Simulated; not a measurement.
# Zn4Cu4Se4, r2SCAN: a self-consistent calculation at fixed positions

Program: an electronic-structure code (development build), plane waves with its own PAW datasets. The cell is a known structure type with other elements put in, then strained and with its atoms displaced. It was generated, and needn't be a real material.

## Input

Lengths are in Å, energies in eV and positions fractional. Keys for the starting density, mixing and convergence are left out.

```yaml
crystal:
  lattice:
    - [5.35272, 0.045354, -0.025749]
    - [0.030695, 3.640443, 0.023092]
    - [-0.053261, 0.070577, 11.057253]
  atoms:
    - { symbol: Zn, position: [0.38784, 0.23701, 0.659508] }
    - { symbol: Zn, position: [0.150711, 0.744171, 0.148607] }
    - { symbol: Zn, position: [0.87662, 0.261728, 0.85094] }
    - { symbol: Zn, position: [0.614715, 0.740382, 0.360076] }
    - { symbol: Cu, position: [0.930133, 0.235946, 0.529098] }
    - { symbol: Cu, position: [0.588299, 0.749141, 0.034906] }
    - { symbol: Cu, position: [0.4257, 0.246306, 0.96202] }
    - { symbol: Cu, position: [0.076463, 0.766633, 0.465266] }
    - { symbol: Se, position: [0.192128, 0.251525, 0.37243] }
    - { symbol: Se, position: [0.308849, 0.758435, 0.87685] }
    - { symbol: Se, position: [0.675434, 0.258225, 0.114885] }
    - { symbol: Se, position: [0.801905, 0.734897, 0.619917] }
kpoints:
  mp_grid: { grid: [4, 5, 2], shift: [0.0, 0.5, 0.0] }
magnetization:
  spin_polarized: false
scf:
  occupations: { method: fermi_dirac }
  lower_state_search: "off"
hamiltonian:
  pseudopotentials: { kind: paw }
  xc: r2scan
basis:
  ecutwfc: 500
```

## Result

- Free energy: -61733.9340 eV per cell, -5144.4945 eV per atom (its zero depends on the PAW datasets)
- Energy extrapolated to zero smearing: -61733.8518 eV per cell
- Valence electrons: 188
- k-points at the start of the run: 22
- Spin: not polarised

Electrons near each atom are the smooth valence density's integral over a sphere (radii in Å: Zn 1.40, Cu 1.40, Se 1.40). The spheres may overlap, only waves up to 11 Å⁻¹ are summed, and the values aren't ionic charges.

| Atom | Electrons |
|---|---|
| Zn 1 | 10.87 |
| Zn 2 | 10.94 |
| Zn 3 | 10.92 |
| Zn 4 | 10.90 |
| Cu 5 | 19.77 |
| Cu 6 | 19.90 |
| Cu 7 | 19.86 |
| Cu 8 | 19.77 |
| Se 9 | 15.43 |
| Se 10 | 15.52 |
| Se 11 | 15.80 |
| Se 12 | 15.40 |

Long-wave Fourier components of the smooth valence density, as its integral over the cell times exp(-iG·r), in electrons:

| h k l | d, Å | Re | Im |
|---|---|---|---|
| 0 0 1 | 11.056 | 0.54 | 0.62 |
| 0 0 2 | 5.528 | 53.0 | 2.62 |
| 1 0 0 | 5.352 | -3.30 | -0.73 |
| 1 0 -1 | 4.836 | -54.2 | 0.27 |
| 1 0 1 | 4.799 | -58.1 | -0.41 |
| 1 0 -2 | 3.864 | -31.7 | 2.55 |
| 1 0 2 | 3.826 | 34.4 | 7.10 |
| 0 0 3 | 3.685 | -0.17 | -3.97 |
| 0 1 0 | 3.640 | 1.26 | -0.05 |
| 0 1 1 | 3.471 | 7.06 | -0.51 |
| 0 1 -1 | 3.444 | -11.9 | -2.36 |
| 0 1 2 | 3.058 | 4.61 | 2.81 |
| 1 0 -3 | 3.049 | -54.8 | 0.17 |
| 1 1 0 | 3.034 | 1.00 | -3.34 |

This state isn't known to be the ground state.
